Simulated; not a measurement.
# Cu2Eu3Zn2P4C, a composed functional: a self-consistent calculation at fixed positions

Program: an electronic-structure code (development build), plane waves with its own PAW datasets. The cell is a crystal's, with a point defect. It was generated, and needn't be a real material.

## Input

Lengths are in Å, energies in eV and positions fractional. Keys for the starting density, mixing and convergence are left out.

```yaml
crystal:
  lattice:
    - [4.192559, -0.008593, 0.01594]
    - [-2.103721, 3.685331, 0.018655]
    - [0.058421, 0.112677, 15.433407]
  atoms:
    - { symbol: Cu, position: [0.28784, 0.601785, 0.126613] }
    - { symbol: Cu, position: [0.638169, 0.280299, 0.857735] }
    - { symbol: Eu, position: [0.004212, 0.984943, 0.995056] }
    - { symbol: Zn, position: [0.343865, 0.637667, 0.570419] }
    - { symbol: Zn, position: [0.621289, 0.314205, 0.438802] }
    - { symbol: Eu, position: [0.023964, 0.076833, 0.260648] }
    - { symbol: Eu, position: [0.011265, 0.079546, 0.732995] }
    - { symbol: P, position: [0.367799, 0.626142, 0.858014] }
    - { symbol: P, position: [0.692681, 0.398041, 0.145568] }
    - { symbol: P, position: [0.335782, 0.622364, 0.411631] }
    - { symbol: P, position: [0.726212, 0.364669, 0.610215] }
    - { symbol: C, position: [0.152679, 0.113429, 0.533967] }
kpoints:
  mp_grid: { grid: [5, 5, 2], shift: [0.0, 0.0, 0.0] }
magnetization:
  spin_polarized: false
scf:
  occupations: { method: fermi_dirac }
  lower_state_search: "off"
hamiltonian:
  pseudopotentials: { kind: paw }
  xc:
    exchange: { pbe: { weight: 1.0, kappa: 1.113, mu: 0.2543 } }
    correlation: pbe
total_charge: 1
basis:
  ecutwfc: 420
```

## Result

- Free energy: -49705.6370 eV per cell, -4142.1364 eV per atom (its zero depends on the PAW datasets)
- Energy extrapolated to zero smearing: -49704.7555 eV per cell
- Valence electrons: 136
- k-points at the start of the run: 26
- Spin: not polarised

Electrons near each atom are the smooth valence density's integral over a sphere (radii in Å: Cu 1.40, Eu 1.40, Zn 1.40, P 1.39, C 1.06). The spheres may overlap, only waves up to 11 Å⁻¹ are summed, and the values aren't ionic charges.

| Atom | Electrons |
|---|---|
| Cu 1 | 18.71 |
| Cu 2 | 18.62 |
| Eu 3 | 14.65 |
| Zn 4 | 11.55 |
| Zn 5 | 11.38 |
| Eu 6 | 14.63 |
| Eu 7 | 14.72 |
| P 8 | 4.56 |
| P 9 | 4.61 |
| P 10 | 4.53 |
| P 11 | 4.47 |
| C 12 | 3.29 |

Long-wave Fourier components of the smooth valence density, as its integral over the cell times exp(-iG·r), in electrons:

| h k l | d, Å | Re | Im |
|---|---|---|---|
| 0 0 1 | 15.432 | 11.3 | 3.61 |
| 0 0 2 | 7.716 | 0.16 | -3.40 |
| 0 0 3 | 5.144 | -21.4 | -0.21 |
| 0 0 4 | 3.858 | -6.08 | -3.29 |
| 0 1 0 | 3.681 | 0.37 | -18.8 |
| 1 -1 0 | 3.650 | 9.82 | 9.48 |
| 1 0 0 | 3.637 | 5.01 | -8.74 |
| 0 1 1 | 3.592 | 18.3 | 8.53 |
| 0 1 -1 | 3.569 | -6.68 | -4.04 |
| 1 -1 -1 | 3.552 | -7.88 | 3.45 |
| 1 -1 1 | 3.551 | 13.1 | -2.40 |
| 1 0 1 | 3.551 | -5.09 | -4.31 |
| 1 0 -1 | 3.529 | 23.4 | 4.44 |
| 0 1 2 | 3.341 | 16.1 | 21.9 |

This state isn't known to be the ground state.
